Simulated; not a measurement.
# RuHoF2, a composed functional: a self-consistent calculation at fixed positions

Program: an electronic-structure code (development build), plane waves with its own PAW datasets. The cell is a known structure type with other elements put in, at an estimated volume. It was generated, and needn't be a real material.

## Input

Lengths are in Å, energies in eV and positions fractional. Keys for the starting density, mixing and convergence are left out.

```yaml
crystal:
  lattice:
    - [-3.768395, 0.0, 0.0]
    - [0.0, -2.394479, 3.210075]
    - [0.0, 2.394479, 3.210075]
  atoms:
    - { symbol: Ru, position: [0.5, 0.612, 0.612] }
    - { symbol: Ho, position: [0.0, 0.0, 0.0] }
    - { symbol: F, position: [0.5, 0.149, 0.455] }
    - { symbol: F, position: [0.5, 0.455, 0.149] }
kpoints:
  mp_grid: { grid: [5, 5, 5], shift: [0.5, 0.0, 0.0] }
magnetization:
  spin_polarized: false
scf:
  occupations: { method: gaussian, width: 0.1343 }
  lower_state_search: standard
hamiltonian:
  pseudopotentials: { kind: paw }
  xc: { exchange: r2scan, correlation: pbesol }
basis:
  ecutwfc: 500
```

## Result

- Free energy: -18854.1336 eV per cell, -4713.5334 eV per atom (its zero depends on the PAW datasets)
- Energy extrapolated to zero smearing: -18854.0331 eV per cell
- Valence electrons: 51
- k-points at the start of the run: 63 (the crystal's symmetry wasn't imposed)
- Spin: not polarised

Electrons near each atom are the smooth valence density's integral over a sphere (radii in Å: Ru 1.40, Ho 1.40, F 0.96). The spheres may overlap, only waves up to 11 Å⁻¹ are summed, and the values aren't ionic charges.

| Atom | Electrons |
|---|---|
| Ru 1 | 15.33 |
| Ho 2 | 18.91 |
| F 3 | 6.97 |
| F 4 | 6.97 |

Long-wave Fourier components of the smooth valence density, as its integral over the cell times exp(-iG·r), in electrons:

| h k l | d, Å | Re | Im |
|---|---|---|---|
| 0 0 1 | 3.839 | 4.47 | 1.28 |
| 0 1 0 | 3.839 | 4.47 | 1.28 |
| 1 0 0 | 3.768 | -7.70 | 0.00 |
| 0 1 1 | 3.210 | 7.04 | -3.60 |
| 1 0 1 | 2.689 | 21.0 | -0.07 |
| 1 0 -1 | 2.689 | 21.0 | 0.08 |
| 1 1 0 | 2.689 | 21.0 | -0.08 |
| 1 -1 0 | 2.689 | 21.0 | 0.07 |
| 1 1 1 | 2.444 | 18.0 | 1.84 |
| 1 -1 -1 | 2.444 | 18.0 | -1.84 |
| 0 1 -1 | 2.394 | 15.8 | 0.00 |
| 1 1 -1 | 2.021 | 6.54 | 0.00 |
| 1 -1 1 | 2.021 | 6.53 | 0.00 |
| 0 1 2 | 1.954 | 15.8 | 7.39 |

This state isn't known to be the ground state.
